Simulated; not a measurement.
# Na4Mg2Sb2, PBE: a self-consistent calculation at fixed positions

Program: an electronic-structure code (development build), plane waves with its own PAW datasets. The cell is disordered. It was generated, and needn't be a real material.

## Input

Lengths are in Å, energies in eV and positions fractional. Keys for the starting density, mixing and convergence are left out.

```yaml
crystal:
  lattice:
    - [7.219419, -0.015013, 0.261709]
    - [-0.174382, 5.457127, -0.212376]
    - [-0.078895, 1.482422, 6.321682]
  atoms:
    - { symbol: Na, position: [0.592401, 0.55909, 0.015093] }
    - { symbol: Na, position: [0.338917, 0.026271, 0.087812] }
    - { symbol: Na, position: [0.885468, 0.936816, 0.210117] }
    - { symbol: Na, position: [0.113693, 0.91195, 0.657749] }
    - { symbol: Mg, position: [0.14587, 0.482924, 0.219615] }
    - { symbol: Mg, position: [0.335599, 0.424664, 0.657162] }
    - { symbol: Sb, position: [0.684418, 0.278209, 0.47346] }
    - { symbol: Sb, position: [0.939531, 0.367558, 0.809587] }
kpoints:
  mp_grid: { grid: [3, 4, 3], shift: [0.5, 0.5, 0.0] }
magnetization:
  spin_polarized: false
scf:
  occupations: { method: fermi_dirac }
  lower_state_search: "off"
hamiltonian:
  pseudopotentials: { kind: paw }
  xc: pbe
basis:
  ecutwfc: 420
```

## Result

- Free energy: -22762.1250 eV per cell, -2845.2656 eV per atom (its zero depends on the PAW datasets)
- Energy extrapolated to zero smearing: -22762.0630 eV per cell
- Valence electrons: 86
- k-points at the start of the run: 18
- Spin: not polarised

Electrons near each atom are the smooth valence density's integral over a sphere (radii in Å: Na 1.40, Mg 1.40, Sb 1.40). The spheres may overlap, only waves up to 11 Å⁻¹ are summed, and the values aren't ionic charges.

| Atom | Electrons |
|---|---|
| Na 1 | 8.27 |
| Na 2 | 8.27 |
| Na 3 | 8.27 |
| Na 4 | 8.27 |
| Mg 5 | 8.77 |
| Mg 6 | 8.80 |
| Sb 7 | 13.01 |
| Sb 8 | 13.07 |

Long-wave Fourier components of the smooth valence density, as its integral over the cell times exp(-iG·r), in electrons:

| h k l | d, Å | Re | Im |
|---|---|---|---|
| 1 0 0 | 7.216 | 9.22 | -0.22 |
| 0 0 1 | 6.372 | 1.18 | 2.58 |
| 0 1 0 | 5.359 | -12.5 | -17.6 |
| 1 0 1 | 4.849 | 3.87 | 0.70 |
| 1 0 -1 | 4.707 | -2.73 | -8.30 |
| 0 1 1 | 4.554 | 6.61 | 0.56 |
| 1 -1 0 | 4.388 | -3.25 | -3.36 |
| 1 1 0 | 4.222 | 12.0 | -0.12 |
| 1 -1 -1 | 3.874 | 3.94 | 5.66 |
| 1 1 1 | 3.829 | -3.20 | -12.1 |
| 0 1 -1 | 3.762 | -7.62 | 18.0 |
| 2 0 0 | 3.608 | -3.48 | -1.33 |
| 1 -1 1 | 3.401 | 7.79 | 1.54 |
| 1 1 -1 | 3.275 | -25.5 | -21.6 |

This state isn't known to be the ground state.
